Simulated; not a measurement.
# Cl4Os, PBE: a self-consistent calculation at fixed positions

Program: an electronic-structure code (development build), plane waves with its own PAW datasets. The cell matches entry 4343760 of the Crystallography Open Database, at 1.000 times its volume per atom.

## Input

Lengths are in Å, energies in eV and positions fractional. Keys for the starting density, mixing and convergence are left out.

```yaml
crystal:
  lattice:
    - [3.964913, 4.163433, 0.0]
    - [3.964913, -4.163433, 0.0]
    - [0.0, 0.0, -3.560371]
  atoms:
    - { symbol: Cl, position: [0.1894, 0.8106, 0.5] }
    - { symbol: Cl, position: [0.8106, 0.1894, 0.5] }
    - { symbol: Os, position: [0.0, 0.0, 0.0] }
    - { symbol: Cl, position: [0.2852, 0.2852, 0.0] }
    - { symbol: Cl, position: [0.7148, 0.7148, 0.0] }
kpoints:
  mp_grid: { grid: [3, 3, 5], shift: [0.5, 0.5, 0.5] }
magnetization:
  spin_polarized: false
scf:
  occupations: { method: fermi_dirac }
  lower_state_search: "off"
hamiltonian:
  pseudopotentials: { kind: paw }
  xc: pbe
basis:
  ecutwfc: 420
```

## Result

- Free energy: -15704.2961 eV per cell, -3140.8592 eV per atom (its zero depends on the PAW datasets)
- Energy extrapolated to zero smearing: -15704.1942 eV per cell
- Valence electrons: 44
- k-points at the start of the run: 12
- Spin: not polarised

Electrons near each atom are the smooth valence density's integral over a sphere (radii in Å: Cl 1.28, Os 1.40). The spheres may overlap, only waves up to 11 Å⁻¹ are summed, and the values aren't ionic charges.

| Atom | Electrons |
|---|---|
| Cl 1 | 6.27 |
| Cl 2 | 6.27 |
| Os 3 | 14.94 |
| Cl 4 | 6.23 |
| Cl 5 | 6.23 |

Long-wave Fourier components of the smooth valence density, as its integral over the cell times exp(-iG·r), in electrons:

| h k l | d, Å | Re | Im |
|---|---|---|---|
| 0 1 0 | 5.742 | 15.1 | 0.00 |
| 1 0 0 | 5.742 | 15.1 | 0.00 |
| 1 -1 0 | 4.163 | 14.3 | 0.00 |
| 1 1 0 | 3.965 | 11.8 | 0.00 |
| 0 0 1 | 3.560 | 10.4 | 0.00 |
| 0 1 1 | 3.026 | 4.95 | 0.00 |
| 0 1 -1 | 3.026 | 4.95 | 0.00 |
| 1 0 1 | 3.026 | 4.95 | 0.00 |
| 1 0 -1 | 3.026 | 4.95 | 0.00 |
| 0 2 0 | 2.871 | -1.91 | 0.00 |
| 2 0 0 | 2.871 | -1.91 | 0.00 |
| 1 -1 1 | 2.706 | 18.1 | 0.00 |
| 1 -1 -1 | 2.706 | 18.1 | 0.00 |
| 1 1 1 | 2.649 | -3.00 | 0.00 |

This state isn't known to be the ground state.
